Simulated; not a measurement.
# Sn2Sc2Pd4, revPBE: a self-consistent calculation at fixed positions

Program: an electronic-structure code (development build), plane waves with its own PAW datasets. The cell is strained, with displaced atoms. It was generated, and needn't be a real material.

## Input

Lengths are in Å, energies in eV and positions fractional. Keys for the starting density, mixing and convergence are left out.

```yaml
crystal:
  lattice:
    - [-3.271403, 0.036882, 3.289185]
    - [3.270183, -0.003821, 3.287965]
    - [-0.040703, 6.608162, 0.033062]
  atoms:
    - { symbol: Sn, position: [0.927632, 0.993813, 0.48842] }
    - { symbol: Sn, position: [0.469936, 0.454039, 0.05287] }
    - { symbol: Sc, position: [0.014898, 0.963299, 0.031479] }
    - { symbol: Sc, position: [0.515655, 0.525465, 0.503935] }
    - { symbol: Pd, position: [0.003902, 0.536986, 0.237007] }
    - { symbol: Pd, position: [0.505635, 0.003243, 0.774923] }
    - { symbol: Pd, position: [0.978383, 0.527179, 0.765985] }
    - { symbol: Pd, position: [0.436197, 0.012867, 0.261618] }
kpoints:
  mp_grid: { grid: [4, 4, 3], shift: [0.0, 0.5, 0.0] }
magnetization:
  spin_polarized: false
scf:
  occupations: { method: gaussian, width: 0.105 }
  lower_state_search: "off"
hamiltonian:
  pseudopotentials: { kind: paw }
  xc: revpbe
basis:
  ecutwfc: 420
```

## Result

- Free energy: -44256.6919 eV per cell, -5532.0865 eV per atom (its zero depends on the PAW datasets)
- Energy extrapolated to zero smearing: -44256.6815 eV per cell
- Valence electrons: 122
- k-points at the start of the run: 24
- Spin: not polarised

Electrons near each atom are the smooth valence density's integral over a sphere (radii in Å: Sn 1.40, Sc 1.40, Pd 1.40). The spheres may overlap, only waves up to 11 Å⁻¹ are summed, and the values aren't ionic charges.

| Atom | Electrons |
|---|---|
| Sn 1 | 12.39 |
| Sn 2 | 12.51 |
| Sc 3 | 9.82 |
| Sc 4 | 9.58 |
| Pd 5 | 17.60 |
| Pd 6 | 17.29 |
| Pd 7 | 17.26 |
| Pd 8 | 17.58 |

Long-wave Fourier components of the smooth valence density, as the integral over the cell of the density times exp(-iG·r), in electrons:

| h k l | d, Å | Re | Im |
|---|---|---|---|
| 0 0 1 | 6.607 | 3.53 | -6.69 |
| 1 0 0 | 4.638 | 0.17 | -0.86 |
| 0 1 0 | 4.637 | 0.92 | 5.08 |
| 1 0 1 | 3.825 | -10.1 | -7.11 |
| 0 1 -1 | 3.799 | -4.64 | -2.43 |
| 0 1 1 | 3.793 | -5.76 | -1.48 |
| 1 0 -1 | 3.768 | 6.74 | -6.52 |
| 0 0 2 | 3.304 | -20.2 | -1.01 |
| 1 1 0 | 3.288 | -20.1 | 7.81 |
| 1 -1 0 | 3.271 | -17.6 | -11.1 |
| 1 1 1 | 2.956 | -3.35 | -1.96 |
| 1 -1 1 | 2.946 | -8.12 | -11.5 |
| 1 1 -1 | 2.932 | -3.27 | 7.49 |
| 1 -1 -1 | 2.917 | 1.59 | -1.39 |

This state isn't known to be the ground state.
